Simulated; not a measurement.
# YbTe4Rh6, PBE: a self-consistent calculation at fixed positions

Program: an electronic-structure code (development build), plane waves with its own PAW datasets. The cell is a known structure type with other elements put in, then strained and with its atoms displaced. It was generated, and needn't be a real material.

## Input

Lengths are in Å, energies in eV and positions fractional. Keys for the starting density, mixing and convergence are left out.

```yaml
crystal:
  lattice:
    - [7.510476, -0.017199, 0.031449]
    - [-3.770133, 6.409421, 0.020372]
    - [0.016666, 0.022088, 3.95524]
  atoms:
    - { symbol: Yb, position: [0.988542, 0.976985, 0.9886] }
    - { symbol: Te, position: [0.782981, 0.19303, 0.524846] }
    - { symbol: Te, position: [0.401557, 0.224245, 0.463015] }
    - { symbol: Te, position: [0.80214, 0.611982, 0.508855] }
    - { symbol: Rh, position: [0.540642, 0.47487, 0.021208] }
    - { symbol: Rh, position: [0.953743, 0.465992, 0.005852] }
    - { symbol: Rh, position: [0.54446, 0.08375, 0.993894] }
    - { symbol: Te, position: [0.337914, 0.655142, 0.007322] }
    - { symbol: Rh, position: [0.216007, 0.798058, 0.522842] }
    - { symbol: Rh, position: [0.606505, 0.785916, 0.497741] }
    - { symbol: Rh, position: [0.206876, 0.414471, 0.462273] }
kpoints:
  mp_grid: { grid: [3, 3, 5], shift: [0.5, 0.0, 0.5] }
magnetization:
  spin_polarized: false
scf:
  occupations: { method: cold, width: 0.0182 }
  lower_state_search: "off"
hamiltonian:
  pseudopotentials: { kind: paw }
  xc: pbe
basis:
  ecutwfc: 420
```

## Result

- Free energy: -80132.9199 eV per cell, -7284.8109 eV per atom (its zero depends on the PAW datasets)
- Energy extrapolated to zero smearing: -80132.9199 eV per cell
- Valence electrons: 190
- k-points at the start of the run: 23
- Spin: not polarised

Electrons near each atom are the smooth valence density's integral over a sphere (radii in Å: Yb 1.40, Te 1.40, Rh 1.40). The spheres may overlap, only waves up to 11 Å⁻¹ are summed, and the values aren't ionic charges.

| Atom | Electrons |
|---|---|
| Yb 1 | 22.06 |
| Te 2 | 14.50 |
| Te 3 | 14.56 |
| Te 4 | 14.54 |
| Rh 5 | 16.78 |
| Rh 6 | 16.51 |
| Rh 7 | 16.57 |
| Te 8 | 14.71 |
| Rh 9 | 16.39 |
| Rh 10 | 16.62 |
| Rh 11 | 16.67 |

Long-wave Fourier components of the smooth valence density, as its integral over the cell times exp(-iG·r), in electrons:

| h k l | d, Å | Re | Im |
|---|---|---|---|
| 1 -1 0 | 6.491 | -3.34 | 3.10 |
| 1 0 0 | 6.465 | -9.12 | 0.72 |
| 0 1 0 | 6.401 | -11.8 | 5.22 |
| 0 0 1 | 3.955 | -3.27 | -2.49 |
| 2 -1 0 | 3.755 | 6.81 | 3.20 |
| 1 -2 0 | 3.717 | 7.77 | -10.7 |
| 1 1 0 | 3.703 | 9.02 | 9.77 |
| 1 0 1 | 3.393 | 2.64 | 7.73 |
| 0 1 1 | 3.381 | 1.05 | 3.26 |
| 1 -1 1 | 3.380 | 4.39 | -7.70 |
| 1 -1 -1 | 3.375 | 1.97 | 1.26 |
| 1 0 -1 | 3.354 | 11.6 | -0.98 |
| 0 1 -1 | 3.348 | 9.02 | -9.67 |
| 2 -2 0 | 3.245 | 19.2 | -10.3 |

This state isn't known to be the ground state.
